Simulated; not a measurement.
# O5BNiMoSr2, a composed functional: a self-consistent calculation at fixed positions

Program: an electronic-structure code (development build), plane waves with its own PAW datasets. The cell is a crystal's, with a point defect. It was generated, and needn't be a real material.

## Input

Lengths are in Å, energies in eV and positions fractional. Keys for the starting density, mixing and convergence are left out.

```yaml
crystal:
  lattice:
    - [0.008216, 5.387816, 0.005245]
    - [5.364183, 0.008216, 0.001686]
    - [2.685, 2.694285, -3.835429]
  atoms:
    - { symbol: O, position: [0.286469, 0.263611, 0.477764] }
    - { symbol: B, position: [0.763117, 0.73456, 0.505031] }
    - { symbol: Ni, position: [0.474694, 0.506493, 0.015586] }
    - { symbol: Mo, position: [0.989896, 0.00888, 0.000961] }
    - { symbol: Sr, position: [0.717803, 0.243974, 0.509877] }
    - { symbol: Sr, position: [0.252856, 0.735199, 0.531524] }
    - { symbol: O, position: [0.168865, 0.234515, 0.029488] }
    - { symbol: O, position: [0.257485, 0.771487, 0.978364] }
    - { symbol: O, position: [0.788918, 0.692333, 0.000743] }
    - { symbol: O, position: [0.784344, 0.262641, 0.986943] }
kpoints:
  mp_grid: { grid: [4, 4, 5], shift: [0.5, 0.5, 0.5] }
magnetization:
  spin_polarized: false
scf:
  occupations: { method: fermi_dirac }
  lower_state_search: "off"
hamiltonian:
  pseudopotentials: { kind: paw }
  xc: { exchange: slater, correlation: lyp }
basis:
  ecutwfc: 420
```

## Result

- Free energy: -20226.3139 eV per cell, -2022.6314 eV per atom (its zero depends on the PAW datasets)
- Energy extrapolated to zero smearing: -20226.2197 eV per cell
- Valence electrons: 85
- k-points at the start of the run: 40
- Spin: not polarised

Electrons near each atom are the smooth valence density's integral over a sphere (radii in Å: O 0.95, B 1.15, Ni 1.38, Mo 1.40, Sr 1.40). The spheres may overlap, only waves up to 11 Å⁻¹ are summed, and the values aren't ionic charges.

| Atom | Electrons |
|---|---|
| O 1 | 5.75 |
| B 2 | 3.00 |
| Ni 3 | 18.80 |
| Mo 4 | 14.85 |
| Sr 5 | 8.26 |
| Sr 6 | 8.24 |
| O 7 | 5.91 |
| O 8 | 5.74 |
| O 9 | 5.68 |
| O 10 | 5.80 |

Long-wave Fourier components of the smooth valence density, as its integral over the cell times exp(-iG·r), in electrons:

| h k l | d, Å | Re | Im |
|---|---|---|---|
| 1 0 0 | 4.414 | -2.92 | -4.53 |
| 1 0 1 | 4.406 | 1.52 | 2.75 |
| 0 1 0 | 4.399 | -7.42 | -3.33 |
| 0 1 1 | 4.396 | -8.17 | 4.43 |
| 0 0 1 | 3.839 | 25.3 | -0.49 |
| 1 1 1 | 3.807 | 19.6 | -4.81 |
| 1 -1 0 | 3.796 | 17.6 | 2.06 |
| 1 1 0 | 2.706 | 22.8 | -0.70 |
| 1 1 2 | 2.701 | 22.1 | -3.29 |
| 1 -1 -1 | 2.700 | 20.4 | 8.30 |
| 1 -1 1 | 2.698 | 21.2 | -0.70 |
| 2 0 1 | 2.694 | 17.6 | 2.72 |
| 0 2 1 | 2.682 | 17.2 | -4.91 |
| 1 0 -1 | 2.313 | -0.76 | 0.85 |

This state isn't known to be the ground state.
